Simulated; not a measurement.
# Hf2Al2F10, r2SCAN: a self-consistent calculation at fixed positions

Program: an electronic-structure code (development build), plane waves with its own PAW datasets. The cell is a known structure type with other elements put in, then strained and with its atoms displaced. It was generated, and needn't be a real material.

## Input

Lengths are in Å, energies in eV and positions fractional. Keys for the starting density, mixing and convergence are left out.

```yaml
crystal:
  lattice:
    - [4.303322, 3.21958, -0.095291]
    - [4.230968, -3.119794, -0.081062]
    - [3.181803, 0.050625, -6.64067]
  atoms:
    - { symbol: Hf, position: [0.549174, 0.465789, 0.748802] }
    - { symbol: Hf, position: [0.451034, 0.538, 0.253341] }
    - { symbol: Al, position: [0.006366, 0.001051, 0.996363] }
    - { symbol: Al, position: [0.000978, 0.003607, 0.499608] }
    - { symbol: F, position: [0.945915, 0.054113, 0.74783] }
    - { symbol: F, position: [0.060049, 0.937207, 0.248332] }
    - { symbol: F, position: [0.721122, 0.303628, 0.023032] }
    - { symbol: F, position: [0.703252, 0.280959, 0.474876] }
    - { symbol: F, position: [0.276236, 0.708932, 0.972069] }
    - { symbol: F, position: [0.291586, 0.731713, 0.521125] }
    - { symbol: F, position: [0.765548, 0.795207, 0.116111] }
    - { symbol: F, position: [0.196974, 0.23123, 0.39267] }
    - { symbol: F, position: [0.237749, 0.209681, 0.889124] }
    - { symbol: F, position: [0.796028, 0.761255, 0.612803] }
kpoints:
  mp_grid: { grid: [4, 4, 3], shift: [0.5, 0.5, 0.5] }
magnetization:
  spin_polarized: false
scf:
  occupations: { method: methfessel_paxton, width: 0.0441 }
  lower_state_search: "off"
hamiltonian:
  pseudopotentials: { kind: paw }
  xc: r2scan
basis:
  ecutwfc: 500
```

## Result

- Free energy: -40656.6907 eV per cell, -2904.0493 eV per atom (its zero depends on the PAW datasets)
- Energy extrapolated to zero smearing: -40656.6904 eV per cell
- Valence electrons: 128
- k-points at the start of the run: 24
- Spin: not polarised

Electrons near each atom are the smooth valence density's integral over a sphere (radii in Å: Hf 1.40, Al 1.40, F 0.96). The spheres may overlap, only waves up to 11 Å⁻¹ are summed, and the values aren't ionic charges.

| Atom | Electrons |
|---|---|
| Hf 1 | 23.99 |
| Hf 2 | 23.95 |
| Al 3 | 4.96 |
| Al 4 | 5.40 |
| F 5 | 6.83 |
| F 6 | 6.83 |
| F 7 | 6.80 |
| F 8 | 6.81 |
| F 9 | 6.82 |
| F 10 | 6.82 |
| F 11 | 6.84 |
| F 12 | 6.89 |
| F 13 | 6.85 |
| F 14 | 6.86 |

Long-wave Fourier components of the smooth valence density, as its integral over the cell times exp(-iG·r), in electrons:

| h k l | d, Å | Re | Im |
|---|---|---|---|
| 0 0 1 | 6.574 | -0.88 | 0.09 |
| 1 0 0 | 4.919 | -27.3 | -0.30 |
| 0 1 0 | 4.828 | -28.5 | 1.02 |
| 1 0 1 | 4.647 | -13.4 | -0.01 |
| 0 1 1 | 4.553 | 10.8 | -0.19 |
| 1 1 1 | 4.223 | 2.47 | 0.38 |
| 1 1 0 | 3.810 | 54.3 | -1.33 |
| 1 0 -1 | 3.478 | 11.3 | 0.08 |
| 0 1 -1 | 3.453 | -8.77 | 0.20 |
| 1 1 2 | 3.342 | -21.7 | 0.46 |
| 0 0 2 | 3.287 | -21.5 | 0.72 |
| 1 0 2 | 3.202 | 43.4 | -1.36 |
| 1 -1 0 | 3.169 | 42.2 | -1.05 |
| 0 1 2 | 3.164 | 42.8 | -2.07 |

This state isn't known to be the ground state.
